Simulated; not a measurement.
# CeMg2Ir, PBE: a self-consistent calculation at fixed positions

Program: an electronic-structure code (development build), plane waves with its own PAW datasets. The cell is a known structure type with other elements put in, then strained and with its atoms displaced. It was generated, and needn't be a real material.

## Input

Lengths are in Å, energies in eV and positions fractional. Keys for the starting density, mixing and convergence are left out.

```yaml
crystal:
  lattice:
    - [0.00365, 3.484285, 3.485499]
    - [3.484175, 0.015477, 3.473672]
    - [3.532094, 3.520377, -0.032442]
  atoms:
    - { symbol: Ce, position: [0.006011, 0.000466, 0.9859] }
    - { symbol: Mg, position: [0.250151, 0.255149, 0.232088] }
    - { symbol: Mg, position: [0.742728, 0.741771, 0.758029] }
    - { symbol: Ir, position: [0.499585, 0.503206, 0.500719] }
kpoints:
  mp_grid: { grid: [5, 5, 5], shift: [0.0, 0.0, 0.5] }
magnetization:
  spin_polarized: false
scf:
  occupations: { method: fermi_dirac }
  lower_state_search: "off"
hamiltonian:
  pseudopotentials: { kind: paw }
  xc: pbe
basis:
  ecutwfc: 420
```

## Result

- Free energy: -22358.8665 eV per cell, -5589.7166 eV per atom (its zero depends on the PAW datasets)
- Energy extrapolated to zero smearing: -22358.7471 eV per cell
- Valence electrons: 49
- k-points at the start of the run: 63
- Spin: not polarised

Electrons near each atom are the smooth valence density's integral over a sphere (radii in Å: Ce 1.40, Mg 1.40, Ir 1.40). The spheres may overlap, only waves up to 11 Å⁻¹ are summed, and the values aren't ionic charges.

| Atom | Electrons |
|---|---|
| Ce 1 | 9.37 |
| Mg 2 | 9.06 |
| Mg 3 | 9.07 |
| Ir 4 | 15.63 |

Long-wave Fourier components of the smooth valence density, as its integral over the cell times exp(-iG·r), in electrons:

| h k l | d, Å | Re | Im |
|---|---|---|---|
| 0 0 1 | 4.085 | -4.53 | 0.72 |
| 1 1 1 | 4.035 | -6.09 | 0.59 |
| 1 0 0 | 4.029 | -6.20 | -0.30 |
| 0 1 0 | 4.011 | -6.50 | 0.23 |
| 0 1 1 | 3.506 | 1.96 | -0.41 |
| 1 1 0 | 3.496 | 1.97 | -0.92 |
| 1 0 1 | 3.494 | 1.97 | -0.55 |
| 1 1 2 | 2.493 | 23.8 | 1.42 |
| 1 0 -1 | 2.491 | 23.9 | -0.45 |
| 0 1 -1 | 2.478 | 23.7 | -0.68 |
| 2 1 1 | 2.464 | 23.6 | 0.97 |
| 1 2 1 | 2.460 | 23.6 | 0.74 |
| 1 -1 0 | 2.457 | 23.6 | 0.24 |
| 0 1 2 | 2.130 | -5.69 | 0.43 |

This state isn't known to be the ground state.
